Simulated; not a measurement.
# Cu2Nd2N4, a composed functional: a self-consistent calculation at fixed positions

Program: an electronic-structure code (development build), plane waves with its own PAW datasets. The cell is a known structure type with other elements put in, at an estimated volume. It was generated, and needn't be a real material.

## Input

Lengths are in Å, energies in eV and positions fractional. Keys for the starting density, mixing and convergence are left out.

```yaml
crystal:
  lattice:
    - [0.0, 5.051137, 0.0]
    - [5.051137, 0.0, 0.0]
    - [2.525568, 2.525568, -4.946357]
  atoms:
    - { symbol: Cu, position: [0.0, 0.0, 0.0] }
    - { symbol: Cu, position: [0.75, 0.25, 0.5] }
    - { symbol: Nd, position: [0.5, 0.5, 0.0] }
    - { symbol: Nd, position: [0.25, 0.75, 0.5] }
    - { symbol: "N", position: [0.375, 0.397, 0.75] }
    - { symbol: "N", position: [0.603, 0.125, 0.25] }
    - { symbol: "N", position: [0.875, 0.853, 0.75] }
    - { symbol: "N", position: [0.147, 0.625, 0.25] }
kpoints:
  mp_grid: { grid: [4, 4, 4], shift: [0.0, 0.0, 0.5] }
magnetization:
  spin_polarized: false
scf:
  occupations: { method: fermi_dirac }
  lower_state_search: "off"
hamiltonian:
  pseudopotentials: { kind: paw }
  xc: { exchange: { slater: 0.36, b88: 0.64 }, correlation: pbe }
basis:
  ecutwfc: 420
```

## Result

- Free energy: -29212.9336 eV per cell, -3651.6167 eV per atom (its zero depends on the PAW datasets)
- Energy extrapolated to zero smearing: -29212.6408 eV per cell
- Valence electrons: 86
- k-points at the start of the run: 11
- Spin: not polarised

Electrons near each atom are the smooth valence density's integral over a sphere (radii in Å: Cu 1.40, Nd 1.40, N 1.02). The spheres may overlap, only waves up to 11 Å⁻¹ are summed, and the values aren't ionic charges.

| Atom | Electrons |
|---|---|
| Cu 1 | 18.28 |
| Cu 2 | 18.28 |
| Nd 3 | 12.18 |
| Nd 4 | 12.18 |
| N 5 | 4.81 |
| N 6 | 4.81 |
| N 7 | 4.81 |
| N 8 | 4.81 |

Long-wave Fourier components of the smooth valence density, as its integral over the cell times exp(-iG·r), in electrons:

| h k l | d, Å | Re | Im |
|---|---|---|---|
| 0 1 0 | 4.499 | 6.17 | -6.17 |
| 0 1 1 | 4.499 | 6.17 | 6.17 |
| 1 0 0 | 4.499 | 6.17 | 6.17 |
| 1 0 1 | 4.499 | 6.17 | -6.17 |
| 1 1 2 | 2.896 | 41.0 | -13.3 |
| 1 -1 1 | 2.896 | 41.0 | 13.3 |
| 1 -1 -1 | 2.896 | 41.0 | -13.3 |
| 1 1 0 | 2.896 | 41.0 | 13.3 |
| 0 1 2 | 2.761 | 8.74 | -8.74 |
| 0 1 -1 | 2.761 | 8.74 | 8.74 |
| 1 0 2 | 2.761 | 8.74 | 8.74 |
| 1 0 -1 | 2.761 | 8.74 | -8.74 |
| 0 2 1 | 2.526 | 25.6 | 0.00 |
| 2 0 1 | 2.526 | 25.6 | 0.00 |

This state isn't known to be the ground state.
